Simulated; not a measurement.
# Te4Sb2As2Se, PBE: a self-consistent calculation at fixed positions

Program: an electronic-structure code (development build), plane waves with its own PAW datasets. The cell is a crystal's, with a point defect. It was generated, and needn't be a real material.

## Input

Lengths are in Å, energies in eV and positions fractional. Keys for the starting density, mixing and convergence are left out.

```yaml
crystal:
  lattice:
    - [7.016282, 4.40319, 0.049576]
    - [-2.055567, 3.912684, -0.070695]
    - [2.436964, 1.391122, 7.187474]
  atoms:
    - { symbol: Te, position: [0.24122, 0.488909, 0.748083] }
    - { symbol: Te, position: [0.734107, 0.969467, 0.745075] }
    - { symbol: Te, position: [0.216716, 0.012316, 0.283822] }
    - { symbol: Te, position: [0.794046, 0.460647, 0.21817] }
    - { symbol: Sb, position: [0.018949, 0.533112, 0.466565] }
    - { symbol: Sb, position: [0.461694, 0.009535, 0.550658] }
    - { symbol: As, position: [0.012029, 0.029657, 0.007679] }
    - { symbol: As, position: [0.485892, 0.475259, 0.033572] }
    - { symbol: Se, position: [0.829655, 0.442963, 0.877871] }
kpoints:
  mp_grid: { grid: [3, 4, 3], shift: [0.5, 0.0, 0.5] }
magnetization:
  spin_polarized: false
scf:
  occupations: { method: fermi_dirac }
  lower_state_search: "off"
hamiltonian:
  pseudopotentials: { kind: paw }
  xc: pbe
basis:
  ecutwfc: 420
```

## Result

- Free energy: -56066.0853 eV per cell, -6229.5650 eV per atom (its zero depends on the PAW datasets)
- Energy extrapolated to zero smearing: -56065.9973 eV per cell
- Valence electrons: 140
- k-points at the start of the run: 19
- Spin: not polarised

Electrons near each atom are the smooth valence density's integral over a sphere (radii in Å: Te 1.40, Sb 1.40, As 1.40, Se 1.40). The spheres may overlap, only waves up to 11 Å⁻¹ are summed, and the values aren't ionic charges.

| Atom | Electrons |
|---|---|
| Te 1 | 14.03 |
| Te 2 | 14.07 |
| Te 3 | 14.06 |
| Te 4 | 14.09 |
| Sb 5 | 13.06 |
| Sb 6 | 12.96 |
| As 7 | 13.82 |
| As 8 | 13.67 |
| Se 9 | 15.17 |

Long-wave Fourier components of the smooth valence density, as its integral over the cell times exp(-iG·r), in electrons:

| h k l | d, Å | Re | Im |
|---|---|---|---|
| 1 0 0 | 7.673 | 13.7 | 5.62 |
| 0 0 1 | 7.168 | 11.3 | 8.66 |
| 1 0 1 | 6.595 | -3.81 | 9.86 |
| 1 0 -1 | 4.476 | 12.2 | 20.6 |
| 0 1 0 | 4.405 | -11.9 | -9.50 |
| 2 0 1 | 4.066 | -4.85 | -1.84 |
| 1 1 0 | 3.965 | -3.51 | -11.5 |
| 1 0 2 | 3.837 | -5.06 | 15.1 |
| 2 0 0 | 3.836 | -6.30 | 11.0 |
| 0 1 -1 | 3.809 | -11.0 | -7.55 |
| 1 1 1 | 3.735 | 6.46 | -21.6 |
| 0 1 1 | 3.699 | -14.2 | -10.1 |
| 1 -1 0 | 3.690 | -8.05 | -9.50 |
| 1 -1 1 | 3.595 | -2.03 | -8.15 |

This state isn't known to be the ground state.
